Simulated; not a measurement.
# Hg, PBE0: a self-consistent calculation at fixed positions

Program: an electronic-structure code (development build), plane waves with its own PAW datasets. The system is an isolated atom, molecule or cluster in a periodic box.

## Input

Lengths are in Å, energies in eV and positions fractional. Keys for the starting density, mixing and convergence are left out.

```yaml
crystal:
  lattice:
    - [8.852084, 0.0, 0.0]
    - [0.0, 8.852084, 0.0]
    - [0.0, 0.0, 8.852084]
  atoms:
    - { symbol: Hg, position: [0.5, 0.5, 0.5], spin: 1.0 }
kpoints:
  mp_grid: { grid: [1, 1, 1], shift: [0, 0, 0] }
magnetization:
  spin_polarized: true
scf:
  occupations: { method: fermi_dirac, width: 0.0346 }
hamiltonian:
  pseudopotentials: { kind: paw }
  xc: pbe0
basis:
  ecutwfc: 420
total_charge: 1
```

## Result

- Free energy: -13806.2126 eV per cell, -13806.2126 eV per atom (its zero depends on the PAW datasets)
- Valence electrons: 19
- k-points at the start of the run: 1
- Spin: collinear
- Total spin moment of the cell: about 1.0 μB

Electrons near each atom are the smooth valence density's integral over a sphere (radii in Å: Hg 1.40). The spheres may overlap, only waves up to 11 Å⁻¹ are summed, and the values aren't ionic charges. The spin moments are the program's own, from other spheres that don't overlap.

| Atom | Electrons | Spin moment, μB |
|---|---|---|
| Hg 1 | 18.11 | 1.00 |

Long-wave Fourier components of the smooth valence density, as its integral over the cell times exp(-iG·r), in electrons:

| h k l | d, Å | Re | Im |
|---|---|---|---|
| 0 0 1 | 8.852 | -18.1 | 0.00 |
| 0 1 0 | 8.852 | -18.1 | 0.00 |
| 1 0 0 | 8.852 | -18.1 | 0.00 |
| 0 1 1 | 6.259 | 17.2 | 0.00 |
| 0 1 -1 | 6.259 | 17.2 | 0.00 |
| 1 0 1 | 6.259 | 17.2 | 0.00 |
| 1 0 -1 | 6.259 | 17.2 | 0.00 |
| 1 1 0 | 6.259 | 17.2 | 0.00 |
| 1 -1 0 | 6.259 | 17.2 | 0.00 |
| 1 1 1 | 5.111 | -16.4 | 0.00 |
| 1 1 -1 | 5.111 | -16.4 | 0.00 |
| 1 -1 1 | 5.111 | -16.4 | 0.00 |
| 1 -1 -1 | 5.111 | -16.4 | 0.00 |
| 0 0 2 | 4.426 | 15.6 | 0.00 |

This state isn't known to be the ground state.
